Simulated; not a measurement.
# BaCoO6C2, PBE: a self-consistent calculation at fixed positions

Program: an electronic-structure code (development build), plane waves with its own PAW datasets. The cell is a known structure type with other elements put in, at an estimated volume. It was generated, and needn't be a real material.

## Input

Lengths are in Å, energies in eV and positions fractional. Keys for the starting density, mixing and convergence are left out.

```yaml
crystal:
  lattice:
    - [4.910959, 0.0, 0.0]
    - [-2.45548, 4.253018, 0.0]
    - [-2.45548, 1.417673, 5.461563]
  atoms:
    - { symbol: Ba, position: [0.5, 0.5, 0.5] }
    - { symbol: Co, position: [0.0, 0.0, 0.0] }
    - { symbol: O, position: [0.11132, 0.44932, 0.77334] }
    - { symbol: O, position: [0.55068, 0.88866, 0.77334] }
    - { symbol: O, position: [0.11134, 0.88868, 0.77334] }
    - { symbol: O, position: [0.44932, 0.11132, 0.22666] }
    - { symbol: O, position: [0.88866, 0.55068, 0.22666] }
    - { symbol: O, position: [0.88868, 0.11134, 0.22666] }
    - { symbol: C, position: [0.26072, 0.73928, 0.78216] }
    - { symbol: C, position: [0.73928, 0.26072, 0.21784] }
kpoints:
  mp_grid: { grid: [5, 5, 4], shift: [0.0, 0.0, 0.5] }
magnetization:
  spin_polarized: true
  magnetic_field: -94.3
scf:
  occupations: { method: cold, width: 0.0909 }
hamiltonian:
  pseudopotentials: { kind: paw }
  xc: pbe
total_charge: -1
basis:
  ecutwfc: 420
```

## Result

- Free energy: -14972.6906 eV per cell, -1497.2691 eV per atom (its zero depends on the PAW datasets)
- Energy extrapolated to zero smearing: -14972.6923 eV per cell
- Valence electrons: 72
- k-points at the start of the run: 30
- Spin: collinear
- Total spin moment of the cell: about -2.0 μB

Electrons near each atom are the smooth valence density's integral over a sphere (radii in Å: Ba 1.40, Co 1.39, O 0.95, C 1.06). The spheres may overlap, only waves up to 11 Å⁻¹ are summed, and the values aren't ionic charges. The spin moments are the program's own, from other spheres that don't overlap.

| Atom | Electrons | Spin moment, μB |
|---|---|---|
| Ba 1 | 7.39 | 0.00 |
| Co 2 | 17.17 | -1.72 |
| O 3 | 6.09 | -0.01 |
| O 4 | 6.09 | -0.01 |
| O 5 | 6.09 | -0.01 |
| O 6 | 6.09 | -0.01 |
| O 7 | 6.09 | -0.01 |
| O 8 | 6.09 | -0.01 |
| C 9 | 6.55 | -0.02 |
| C 10 | 6.55 | -0.02 |

Long-wave Fourier components of the smooth valence density, as its integral over the cell times exp(-iG·r), in electrons:

| h k l | d, Å | Re | Im |
|---|---|---|---|
| 0 0 1 | 5.462 | 14.6 | 0.00 |
| 1 -1 -1 | 4.117 | 14.7 | 0.00 |
| 0 1 0 | 4.117 | 14.7 | 0.00 |
| 1 0 0 | 4.117 | 14.7 | 0.00 |
| 0 1 1 | 3.775 | 4.96 | 0.00 |
| 1 0 -1 | 3.775 | 4.96 | 0.00 |
| 1 -1 0 | 3.775 | 4.96 | 0.00 |
| 0 1 -1 | 2.950 | 29.1 | 0.00 |
| 1 0 1 | 2.950 | 29.1 | 0.00 |
| 1 -1 -2 | 2.950 | 29.1 | 0.00 |
| 0 0 2 | 2.731 | -12.8 | 0.00 |
| 0 1 2 | 2.596 | 1.30 | 0.00 |
| 1 0 -2 | 2.596 | 1.30 | 0.00 |
| 1 -1 1 | 2.596 | 1.30 | 0.00 |

This state isn't known to be the ground state.
